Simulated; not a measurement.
# Sb4In4, r2SCAN: a self-consistent calculation at fixed positions

Program: an electronic-structure code (development build), plane waves with its own PAW datasets. The cell is a crystal's, with a point defect. It was generated, and needn't be a real material.

## Input

Lengths are in Å, energies in eV and positions fractional. Keys for the starting density, mixing and convergence are left out.

```yaml
crystal:
  lattice:
    - [-3.232316, 3.439114, 6.671774]
    - [3.233036, -3.391963, 6.648559]
    - [3.087515, 3.270377, 0.011968]
  atoms:
    - { symbol: Sb, position: [0.113502, 0.162974, 0.447939] }
    - { symbol: Sb, position: [0.156443, 0.596725, 0.950201] }
    - { symbol: Sb, position: [0.625954, 0.108128, 0.011554] }
    - { symbol: In, position: [0.617637, 0.595898, 0.486789] }
    - { symbol: In, position: [0.989531, 0.950115, 0.007454] }
    - { symbol: Sb, position: [0.009563, 0.499418, 0.485779] }
    - { symbol: In, position: [0.460999, 0.032234, 0.524956] }
    - { symbol: In, position: [0.489585, 0.494658, 0.000413] }
kpoints:
  mp_grid: { grid: [3, 3, 4], shift: [0.0, 0.5, 0.5] }
magnetization:
  spin_polarized: false
scf:
  occupations: { method: fermi_dirac, width: 0.0162 }
  lower_state_search: "off"
hamiltonian:
  pseudopotentials: { kind: paw }
  xc: r2scan
basis:
  ecutwfc: 500
```

## Result

- Free energy: -48441.8254 eV per cell, -6055.2282 eV per atom (its zero depends on the PAW datasets)
- Energy extrapolated to zero smearing: -48441.8230 eV per cell
- Valence electrons: 112
- k-points at the start of the run: 18
- Spin: not polarised

Electrons near each atom are the smooth valence density's integral over a sphere (radii in Å: Sb 1.40, In 1.40). The spheres may overlap, only waves up to 11 Å⁻¹ are summed, and the values aren't ionic charges.

| Atom | Electrons |
|---|---|
| Sb 1 | 13.20 |
| Sb 2 | 13.28 |
| Sb 3 | 13.15 |
| In 4 | 11.45 |
| In 5 | 11.39 |
| Sb 6 | 13.23 |
| In 7 | 11.48 |
| In 8 | 11.62 |

Long-wave Fourier components of the smooth valence density, as its integral over the cell times exp(-iG·r), in electrons:

| h k l | d, Å | Re | Im |
|---|---|---|---|
| 1 0 0 | 7.692 | 1.57 | -6.20 |
| 0 1 0 | 7.658 | -5.79 | -4.96 |
| 1 1 0 | 6.660 | -3.27 | 7.66 |
| 1 -1 0 | 4.695 | -2.29 | 2.15 |
| 0 0 1 | 4.490 | 0.24 | -1.76 |
| 2 1 0 | 4.021 | -4.31 | 5.04 |
| 1 2 0 | 4.007 | -7.62 | 10.4 |
| 1 0 1 | 3.963 | -2.80 | 0.08 |
| 0 1 -1 | 3.948 | 7.98 | 9.44 |
| 2 0 0 | 3.846 | 34.7 | -34.7 |
| 0 2 0 | 3.829 | 39.4 | -35.8 |
| 0 1 1 | 3.803 | -0.95 | 4.37 |
| 1 0 -1 | 3.798 | -6.32 | 4.72 |
| 1 1 1 | 3.732 | 28.9 | 42.2 |

This state isn't known to be the ground state.
